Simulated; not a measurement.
# Sr2Cu2O6, PBE +U: a self-consistent calculation at fixed positions

Program: an electronic-structure code (development build), plane waves with its own PAW datasets. The cell is a known structure type with other elements put in, at an estimated volume. It was generated, and needn't be a real material.

## Input

Lengths are in Å, energies in eV and positions fractional. Keys for the starting density, mixing and convergence are left out.

```yaml
crystal:
  lattice:
    - [2.80336116, 1.61852068, 4.54847951]
    - [-2.80336116, 1.61852068, 4.54847951]
    - [0.0, -3.23704137, 4.54847951]
  atoms:
    - { symbol: Sr, position: [0.2503, 0.2503, 0.2503] }
    - { symbol: Sr, position: [0.7497, 0.7497, 0.7497] }
    - { symbol: Cu, position: [0.0, 0.0, 0.0], spin: 3.06 }
    - { symbol: Cu, position: [0.5, 0.5, 0.5], spin: -3.64 }
    - { symbol: O, position: [0.7936, 0.7001, 0.2629] }
    - { symbol: O, position: [0.2629, 0.7936, 0.7001] }
    - { symbol: O, position: [0.7001, 0.2629, 0.7936] }
    - { symbol: O, position: [0.2064, 0.2999, 0.7371] }
    - { symbol: O, position: [0.7371, 0.2064, 0.2999] }
    - { symbol: O, position: [0.2999, 0.7371, 0.2064] }
kpoints:
  mp_grid: { grid: [4, 4, 4], shift: [0.0, 0.0, 0.0] }
magnetization:
  spin_polarized: true
scf:
  occupations: { method: fermi_dirac, width: 0.0924 }
  lower_state_search: "off"
hamiltonian:
  pseudopotentials: { kind: paw }
  xc: pbe
  hubbard:
    projectors: all-electron-ortho-atomic
    sites:
      - { species: Cu, l: d, u_eff: 4.11 }
      - { species: O, l: p, u_eff: 0.0 }
    v: [{ species: [Cu, O], l: [d, p], v: 0.72, r_cut: 2.365 }]
basis:
  ecutwfc: 420
```

## Result

- Free energy: -23739.3659 eV per cell, -2373.9366 eV per atom (its zero depends on the PAW datasets)
- Valence electrons: 94
- Spin: collinear
- Total spin moment of the cell: about -0.7 μB

Electrons near each atom are the smooth valence density's integral over a sphere (radii in Å: Sr 1.40, Cu 1.40, O 0.95). The spheres may overlap, only waves up to 11 Å⁻¹ are summed, and the values aren't ionic charges. The spin moments are the program's own, from other spheres that don't overlap.

| Atom | Electrons | Spin moment, μB |
|---|---|---|
| Sr 1 | 8.05 | 0.00 |
| Sr 2 | 8.05 | 0.00 |
| Cu 3 | 18.96 | -0.12 |
| Cu 4 | 19.28 | 0.06 |
| O 5 | 5.53 | -0.10 |
| O 6 | 5.53 | -0.10 |
| O 7 | 5.53 | -0.10 |
| O 8 | 5.53 | -0.10 |
| O 9 | 5.53 | -0.10 |
| O 10 | 5.53 | -0.10 |

Long-wave Fourier components of the smooth valence density, as its integral over the cell times exp(-iG·r), in electrons:

| h k l | d, Å | Re | Im |
|---|---|---|---|
| 1 0 0 | 4.575 | -1.29 | 0.00 |
| 0 0 1 | 4.575 | -1.29 | 0.00 |
| 0 1 0 | 4.575 | -1.29 | 0.00 |
| 1 1 1 | 4.548 | 1.45 | 0.00 |
| 0 1 1 | 3.956 | 28.8 | 0.00 |
| 1 0 1 | 3.956 | 28.8 | 0.00 |
| 1 1 0 | 3.956 | 28.8 | 0.00 |
| 1 -1 0 | 2.803 | 27.2 | 0.00 |
| 0 1 -1 | 2.803 | 27.2 | 0.00 |
| 1 0 -1 | 2.803 | 27.2 | 0.00 |
| 2 1 1 | 2.791 | 28.4 | 0.00 |
| 1 1 2 | 2.791 | 28.4 | 0.00 |
| 1 2 1 | 2.791 | 28.4 | 0.00 |
| 1 -1 1 | 2.390 | -0.06 | 0.00 |

This state isn't known to be the ground state.
